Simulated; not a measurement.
# I6Cs2Os, r2SCAN: a self-consistent calculation at fixed positions

Program: an electronic-structure code (development build), plane waves with its own PAW datasets. The cell is a known structure type with other elements put in, at an estimated volume. It was generated, and needn't be a real material.

## Input

Lengths are in Å, energies in eV and positions fractional. Keys for the starting density, mixing and convergence are left out.

```yaml
crystal:
  lattice:
    - [0.0, 5.65461238, 5.65461238]
    - [5.65461238, 0.0, 5.65461238]
    - [5.65461238, 5.65461238, 0.0]
  atoms:
    - { symbol: I, position: [0.7647, 0.2353, 0.2353] }
    - { symbol: I, position: [0.2353, 0.7647, 0.2353] }
    - { symbol: I, position: [0.2353, 0.7647, 0.7647] }
    - { symbol: I, position: [0.7647, 0.2353, 0.7647] }
    - { symbol: I, position: [0.2353, 0.2353, 0.7647] }
    - { symbol: I, position: [0.7647, 0.7647, 0.2353] }
    - { symbol: Cs, position: [0.25, 0.25, 0.25] }
    - { symbol: Cs, position: [0.75, 0.75, 0.75] }
    - { symbol: Os, position: [0.0, 0.0, 0.0] }
kpoints:
  mp_grid: { grid: [3, 3, 3], shift: [0.0, 0.0, 0.0] }
magnetization:
  spin_polarized: false
scf:
  occupations: { method: fermi_dirac }
  lower_state_search: "off"
hamiltonian:
  pseudopotentials: { kind: paw }
  xc: r2scan
basis:
  ecutwfc: 500
```

## Result

- Free energy: -67944.5215 eV per cell, -7549.3913 eV per atom (its zero depends on the PAW datasets)
- Energy extrapolated to zero smearing: -67944.3746 eV per cell
- Valence electrons: 136
- k-points at the start of the run: 4
- Spin: not polarised

Electrons near each atom are the smooth valence density's integral over a sphere (radii in Å: I 1.40, Cs 1.40, Os 1.40). The spheres may overlap, only waves up to 11 Å⁻¹ are summed, and the values aren't ionic charges.

| Atom | Electrons |
|---|---|
| I 1 | 15.14 |
| I 2 | 15.14 |
| I 3 | 15.14 |
| I 4 | 15.14 |
| I 5 | 15.14 |
| I 6 | 15.14 |
| Cs 7 | 6.70 |
| Cs 8 | 6.70 |
| Os 9 | 14.75 |

Long-wave Fourier components of the smooth valence density, as its integral over the cell times exp(-iG·r), in electrons:

| h k l | d, Å | Re | Im |
|---|---|---|---|
| 0 0 1 | 6.529 | 22.3 | 0.00 |
| 0 1 0 | 6.529 | 22.3 | 0.00 |
| 1 0 0 | 6.529 | 22.3 | 0.00 |
| 1 1 1 | 6.529 | 22.3 | 0.00 |
| 0 1 1 | 5.655 | 30.0 | 0.00 |
| 1 0 1 | 5.655 | 30.0 | 0.00 |
| 1 1 0 | 5.655 | 30.0 | 0.00 |
| 0 1 -1 | 3.998 | -3.49 | 0.00 |
| 1 0 -1 | 3.998 | -3.49 | 0.00 |
| 1 1 2 | 3.998 | -3.49 | 0.00 |
| 1 2 1 | 3.998 | -3.49 | 0.00 |
| 1 -1 0 | 3.998 | -3.49 | 0.00 |
| 2 1 1 | 3.998 | -3.49 | 0.00 |
| 0 1 2 | 3.410 | 8.19 | 0.00 |

This state isn't known to be the ground state.
